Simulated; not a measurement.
# LuKSe2, PBEsol: a self-consistent calculation at fixed positions

Program: an electronic-structure code (development build), plane waves with its own PAW datasets. The cell is a known structure type with other elements put in, then strained and with its atoms displaced. It was generated, and needn't be a real material.

## Input

Lengths are in Å, energies in eV and positions fractional. Keys for the starting density, mixing and convergence are left out.

```yaml
crystal:
  lattice:
    - [3.952695, 0.008345, 0.082661]
    - [-1.969121, 3.568082, -0.055138]
    - [-1.821336, 1.157145, 7.405537]
  atoms:
    - { symbol: Lu, position: [0.48394, 0.532984, 0.492707] }
    - { symbol: K, position: [0.971303, 0.972664, 0.013178] }
    - { symbol: Se, position: [0.256962, 0.774443, 0.705227] }
    - { symbol: Se, position: [0.754971, 0.244464, 0.287744] }
kpoints:
  mp_grid: { grid: [5, 5, 3], shift: [0.0, 0.0, 0.5] }
magnetization:
  spin_polarized: false
scf:
  occupations: { method: fermi_dirac }
  lower_state_search: "off"
hamiltonian:
  pseudopotentials: { kind: paw }
  xc: pbesol
basis:
  ecutwfc: 420
```

## Result

- Free energy: -26982.5289 eV per cell, -6745.6322 eV per atom (its zero depends on the PAW datasets)
- Energy extrapolated to zero smearing: -26982.5289 eV per cell
- Valence electrons: 66
- k-points at the start of the run: 38
- Spin: not polarised

Electrons near each atom are the smooth valence density's integral over a sphere (radii in Å: Lu 1.40, K 1.40, Se 1.40). The spheres may overlap, only waves up to 11 Å⁻¹ are summed, and the values aren't ionic charges.

| Atom | Electrons |
|---|---|
| Lu 1 | 22.88 |
| K 2 | 7.90 |
| Se 3 | 15.15 |
| Se 4 | 15.18 |

Long-wave Fourier components of the smooth valence density, as its integral over the cell times exp(-iG·r), in electrons:

| h k l | d, Å | Re | Im |
|---|---|---|---|
| 0 0 1 | 7.447 | -22.8 | -1.86 |
| 0 0 2 | 3.723 | 3.37 | -0.19 |
| 0 1 0 | 3.532 | -10.3 | 4.69 |
| 1 0 0 | 3.439 | -12.9 | -0.83 |
| 0 1 1 | 3.395 | 0.36 | -1.59 |
| 1 -1 -1 | 3.390 | -8.04 | -4.26 |
| 1 -1 0 | 3.335 | -0.46 | 5.07 |
| 1 0 -1 | 3.278 | 0.97 | 3.75 |
| 0 1 -1 | 3.020 | 42.2 | -4.72 |
| 1 0 1 | 2.987 | 43.1 | 2.67 |
| 1 -1 -2 | 2.884 | 40.5 | 3.98 |
| 1 -1 1 | 2.785 | -3.65 | -5.76 |
| 0 1 2 | 2.779 | -3.03 | 1.82 |
| 1 0 -2 | 2.695 | -1.67 | 0.54 |

This state isn't known to be the ground state.
